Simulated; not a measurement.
# HfCs2F6N, PBE: a self-consistent calculation at fixed positions

Program: an electronic-structure code (development build), plane waves with its own PAW datasets. The cell is a crystal's, with a point defect. It was generated, and needn't be a real material.

## Input

Lengths are in Å, energies in eV and positions fractional. Keys for the starting density, mixing and convergence are left out.

```yaml
crystal:
  lattice:
    - [3.175791, 5.473323, 0.03087]
    - [-3.195761, 5.484852, 0.001671]
    - [0.022847, 0.014701, 4.990193]
  atoms:
    - { symbol: Hf, position: [0.990468, 0.00414, 0.005498] }
    - { symbol: Cs, position: [0.337073, 0.327181, 0.692776] }
    - { symbol: Cs, position: [0.66645, 0.666045, 0.312044] }
    - { symbol: F, position: [0.161398, 0.685335, 0.202101] }
    - { symbol: F, position: [0.15941, 0.156575, 0.201146] }
    - { symbol: F, position: [0.67675, 0.156203, 0.20429] }
    - { symbol: F, position: [0.838887, 0.312617, 0.800439] }
    - { symbol: F, position: [0.322428, 0.835872, 0.79957] }
    - { symbol: F, position: [0.840668, 0.844548, 0.807199] }
    - { symbol: "N", position: [0.871417, 0.064388, 0.483786] }
kpoints:
  mp_grid: { grid: [4, 3, 4], shift: [0.0, 0.5, 0.0] }
magnetization:
  spin_polarized: false
scf:
  occupations: { method: fermi_dirac }
  lower_state_search: "off"
hamiltonian:
  pseudopotentials: { kind: paw }
  xc: pbe
basis:
  ecutwfc: 420
```

## Result

- Free energy: -32302.9182 eV per cell, -3230.2918 eV per atom (its zero depends on the PAW datasets)
- Energy extrapolated to zero smearing: -32302.8335 eV per cell
- Valence electrons: 91
- k-points at the start of the run: 26
- Spin: not polarised

Electrons near each atom are the smooth valence density's integral over a sphere (radii in Å: Hf 1.40, Cs 1.40, F 0.96, N 1.02). The spheres may overlap, only waves up to 11 Å⁻¹ are summed, and the values aren't ionic charges.

| Atom | Electrons |
|---|---|
| Hf 1 | 24.61 |
| Cs 2 | 6.71 |
| Cs 3 | 6.71 |
| F 4 | 6.73 |
| F 5 | 6.73 |
| F 6 | 6.71 |
| F 7 | 6.73 |
| F 8 | 6.71 |
| F 9 | 6.74 |
| N 10 | 4.34 |

Long-wave Fourier components of the smooth valence density, as its integral over the cell times exp(-iG·r), in electrons:

| h k l | d, Å | Re | Im |
|---|---|---|---|
| 0 1 0 | 5.517 | 29.5 | -2.21 |
| 1 0 0 | 5.499 | 27.3 | 4.36 |
| 1 1 0 | 5.479 | 29.2 | 2.56 |
| 0 0 1 | 4.990 | 25.2 | -1.26 |
| 1 0 1 | 3.716 | 18.8 | -2.79 |
| 0 1 -1 | 3.710 | 21.8 | 2.34 |
| 1 1 1 | 3.700 | 21.8 | -1.33 |
| 0 1 1 | 3.692 | 18.3 | 0.17 |
| 1 1 -1 | 3.678 | 17.7 | 0.14 |
| 1 0 -1 | 3.675 | 22.9 | -0.26 |
| 1 -1 0 | 3.186 | 14.7 | 4.86 |
| 1 2 0 | 3.174 | 17.0 | 0.89 |
| 2 1 0 | 3.164 | 14.6 | 4.58 |
| 0 2 0 | 2.758 | 0.03 | -3.38 |

This state isn't known to be the ground state.
